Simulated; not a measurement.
# YIn8Ag4, a composed functional: a self-consistent calculation at fixed positions

Program: an electronic-structure code (development build), plane waves with its own PAW datasets. The cell is a crystal's, with a point defect. It was generated, and needn't be a real material.

## Input

Lengths are in Å, energies in eV and positions fractional. Keys for the starting density, mixing and convergence are left out.

```yaml
crystal:
  lattice:
    - [-0.045362, -0.004448, 5.691614]
    - [4.773383, -4.839321, 2.810959]
    - [4.826169, 4.846745, -2.888232]
  atoms:
    - { symbol: "Y", position: [0.015576, 0.00029, 0.997428] }
    - { symbol: In, position: [0.498782, 0.992647, 0.509525] }
    - { symbol: Ag, position: [0.48632, 0.502543, 0.991745] }
    - { symbol: Ag, position: [0.984597, 0.009949, 0.494715] }
    - { symbol: Ag, position: [0.975472, 0.501021, 0.962953] }
    - { symbol: In, position: [0.017067, 0.354419, 0.352371] }
    - { symbol: In, position: [0.364144, 0.633633, 0.33803] }
    - { symbol: In, position: [0.999766, 0.645705, 0.665326] }
    - { symbol: In, position: [0.669347, 0.361299, 0.675307] }
    - { symbol: In, position: [0.485286, 0.801714, 0.770217] }
    - { symbol: Ag, position: [0.278391, 0.209807, 0.769314] }
    - { symbol: In, position: [0.516662, 0.217235, 0.224022] }
    - { symbol: In, position: [0.684175, 0.782248, 0.179125] }
kpoints:
  mp_grid: { grid: [4, 3, 3], shift: [0.5, 0.0, 0.0] }
magnetization:
  spin_polarized: false
scf:
  occupations: { method: fermi_dirac }
  lower_state_search: "off"
hamiltonian:
  pseudopotentials: { kind: paw }
  xc: { exchange: { pbe: 0.56, b88: 0.44 }, correlation: lyp }
basis:
  ecutwfc: 420
```

## Result

- Free energy: -79055.1908 eV per cell, -6081.1685 eV per atom (its zero depends on the PAW datasets)
- Energy extrapolated to zero smearing: -79055.1132 eV per cell
- Valence electrons: 191
- k-points at the start of the run: 18
- Spin: not polarised

Electrons near each atom are the smooth valence density's integral over a sphere (radii in Å: Y 1.40, In 1.40, Ag 1.40). The spheres may overlap, only waves up to 11 Å⁻¹ are summed, and the values aren't ionic charges.

| Atom | Electrons |
|---|---|
| Y 1 | 8.81 |
| In 2 | 11.76 |
| Ag 3 | 18.28 |
| Ag 4 | 18.26 |
| Ag 5 | 18.33 |
| In 6 | 11.57 |
| In 7 | 11.59 |
| In 8 | 11.63 |
| In 9 | 11.65 |
| In 10 | 11.75 |
| Ag 11 | 18.23 |
| In 12 | 11.63 |
| In 13 | 11.67 |

Long-wave Fourier components of the smooth valence density, as its integral over the cell times exp(-iG·r), in electrons:

| h k l | d, Å | Re | Im |
|---|---|---|---|
| 0 0 1 | 6.822 | 1.10 | 13.3 |
| 0 1 0 | 6.811 | -13.2 | -6.39 |
| 1 0 -1 | 4.930 | -19.4 | -3.03 |
| 1 1 -1 | 4.910 | -15.5 | 9.98 |
| 1 0 0 | 4.903 | -5.31 | -4.34 |
| 1 1 0 | 4.861 | -8.78 | -6.26 |
| 0 1 -1 | 4.841 | -39.2 | 4.68 |
| 0 1 1 | 4.799 | -29.4 | 1.73 |
| 1 1 -2 | 3.458 | 14.9 | -0.05 |
| 1 0 -2 | 3.457 | 7.45 | -0.11 |
| 1 -1 -1 | 3.452 | -8.83 | -3.93 |
| 1 -1 0 | 3.450 | 11.1 | 0.90 |
| 1 2 -1 | 3.431 | -0.15 | 3.40 |
| 1 0 1 | 3.429 | 0.40 | 5.05 |

This state isn't known to be the ground state.
